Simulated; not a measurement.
# YbBiAu, PBE: a self-consistent calculation at fixed positions

Program: an electronic-structure code (development build), plane waves with its own PAW datasets. The cell matches entry 1510603 of the Crystallography Open Database, at 1.005 times its volume per atom.

## Input

Lengths are in Å, energies in eV and positions fractional. Keys for the starting density, mixing and convergence are left out.

```yaml
crystal:
  lattice:
    - [0.0, 3.428501, 3.428501]
    - [3.428501, 0.0, 3.428501]
    - [3.428501, 3.428501, 0.0]
  atoms:
    - { symbol: Yb, position: [0.25, 0.25, 0.25] }
    - { symbol: Bi, position: [0.5, 0.5, 0.5] }
    - { symbol: Au, position: [0.0, 0.0, 0.0] }
kpoints:
  mp_grid: { grid: [5, 5, 5], shift: [0.0, 0.0, 0.0] }
magnetization:
  spin_polarized: false
scf:
  occupations: { method: fermi_dirac }
  lower_state_search: "off"
hamiltonian:
  pseudopotentials: { kind: paw }
  xc: pbe
basis:
  ecutwfc: 420
```

## Result

- Free energy: -39341.7167 eV per cell, -13113.9056 eV per atom (its zero depends on the PAW datasets)
- Energy extrapolated to zero smearing: -39341.6468 eV per cell
- Valence electrons: 58
- k-points at the start of the run: 10
- Spin: not polarised

Electrons near each atom are the smooth valence density's integral over a sphere (radii in Å: Yb 1.40, Bi 1.40, Au 1.40). The spheres may overlap, only waves up to 11 Å⁻¹ are summed, and the values aren't ionic charges.

| Atom | Electrons |
|---|---|
| Yb 1 | 22.18 |
| Bi 2 | 12.98 |
| Au 3 | 17.80 |

Long-wave Fourier components of the smooth valence density, as the integral over the cell of the density times exp(-iG·r), in electrons:

| h k l | d, Å | Re | Im |
|---|---|---|---|
| 0 0 1 | 3.959 | 4.12 | -18.8 |
| 0 1 0 | 3.959 | 4.12 | -18.8 |
| 1 0 0 | 3.959 | 4.12 | -18.8 |
| 1 1 1 | 3.959 | 4.12 | 18.8 |
| 0 1 1 | 3.429 | 4.37 | 0.00 |
| 1 0 1 | 3.429 | 4.37 | 0.00 |
| 1 1 0 | 3.429 | 4.37 | 0.00 |
| 0 1 -1 | 2.424 | 29.5 | 0.00 |
| 1 0 -1 | 2.424 | 29.5 | 0.00 |
| 1 1 2 | 2.424 | 29.5 | 0.00 |
| 1 -1 0 | 2.424 | 29.5 | 0.00 |
| 1 2 1 | 2.424 | 29.5 | 0.00 |
| 2 1 1 | 2.424 | 29.5 | 0.00 |
| 0 1 2 | 2.067 | 2.84 | 12.3 |

This state isn't known to be the ground state.
